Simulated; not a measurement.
# AlHgSe4, a composed functional: a self-consistent calculation at fixed positions

Program: an electronic-structure code (development build), plane waves with its own PAW datasets. The cell is a crystal's, with a point defect. It was generated, and needn't be a real material.

## Input

Lengths are in Å, energies in eV and positions fractional. Keys for the starting density, mixing and convergence are left out.

```yaml
crystal:
  lattice:
    - [-0.031944, 5.704405, 0.119743]
    - [5.890806, -0.031944, -0.054293]
    - [2.980509, 2.723578, -5.560975]
  atoms:
    - { symbol: Al, position: [0.742799, 0.22785, 0.509639] }
    - { symbol: Hg, position: [0.987302, 0.017409, 0.996858] }
    - { symbol: Se, position: [0.381002, 0.394484, 0.739565] }
    - { symbol: Se, position: [0.588115, 0.123156, 0.262242] }
    - { symbol: Se, position: [0.90687, 0.85796, 0.746885] }
    - { symbol: Se, position: [0.134528, 0.571572, 0.290245] }
kpoints:
  mp_grid: { grid: [2, 2, 2], shift: [0, 0, 0] }
magnetization:
  spin_polarized: false
scf:
  occupations: { method: gaussian, width: 0.0504 }
hamiltonian:
  pseudopotentials: { kind: paw }
  xc: { preset: r2scan0, exx: 0.207 }
basis:
  ecutwfc: 500
```

## Result

The hybrid ran on the mesh above. Its free energy and density were then corrected to a 4×4×3 mesh, by adding the change that an r2SCAN run showed between the two meshes.

- Free energy: -36275.1071 eV per cell, -6045.8512 eV per atom (its zero depends on the PAW datasets)
- Valence electrons: 87
- k-points at the start of the run: 8
- Spin: not polarised

Electrons near each atom are the smooth valence density's integral over a sphere (radii in Å: Al 1.40, Hg 1.40, Se 1.40). The spheres may overlap, only waves up to 11 Å⁻¹ are summed, and the values aren't ionic charges.

| Atom | Electrons |
|---|---|
| Al 1 | 1.98 |
| Hg 2 | 18.64 |
| Se 3 | 14.79 |
| Se 4 | 14.85 |
| Se 5 | 14.88 |
| Se 6 | 14.76 |

Long-wave Fourier components of the smooth valence density, as its integral over the cell times exp(-iG·r), in electrons:

| h k l | d, Å | Re | Im |
|---|---|---|---|
| 0 0 1 | 5.589 | 9.58 | 0.85 |
| 0 1 1 | 5.250 | 13.4 | -0.35 |
| 0 1 0 | 5.173 | 12.0 | -4.76 |
| 1 0 0 | 5.165 | 15.4 | -1.94 |
| 1 0 1 | 4.996 | 14.4 | 6.84 |
| 1 -1 0 | 4.118 | 14.6 | 2.34 |
| 1 1 1 | 4.075 | 14.1 | 4.26 |
| 1 -1 -1 | 3.384 | 12.4 | -43.0 |
| 1 1 0 | 3.320 | 11.0 | 44.8 |
| 1 1 2 | 3.267 | 11.4 | -45.1 |
| 1 -1 1 | 3.250 | 20.4 | 45.2 |
| 1 0 -1 | 3.179 | 13.1 | -1.21 |
| 0 1 2 | 3.175 | 13.9 | -2.54 |
| 0 1 -1 | 3.124 | 19.9 | -1.58 |

This state isn't known to be the ground state.
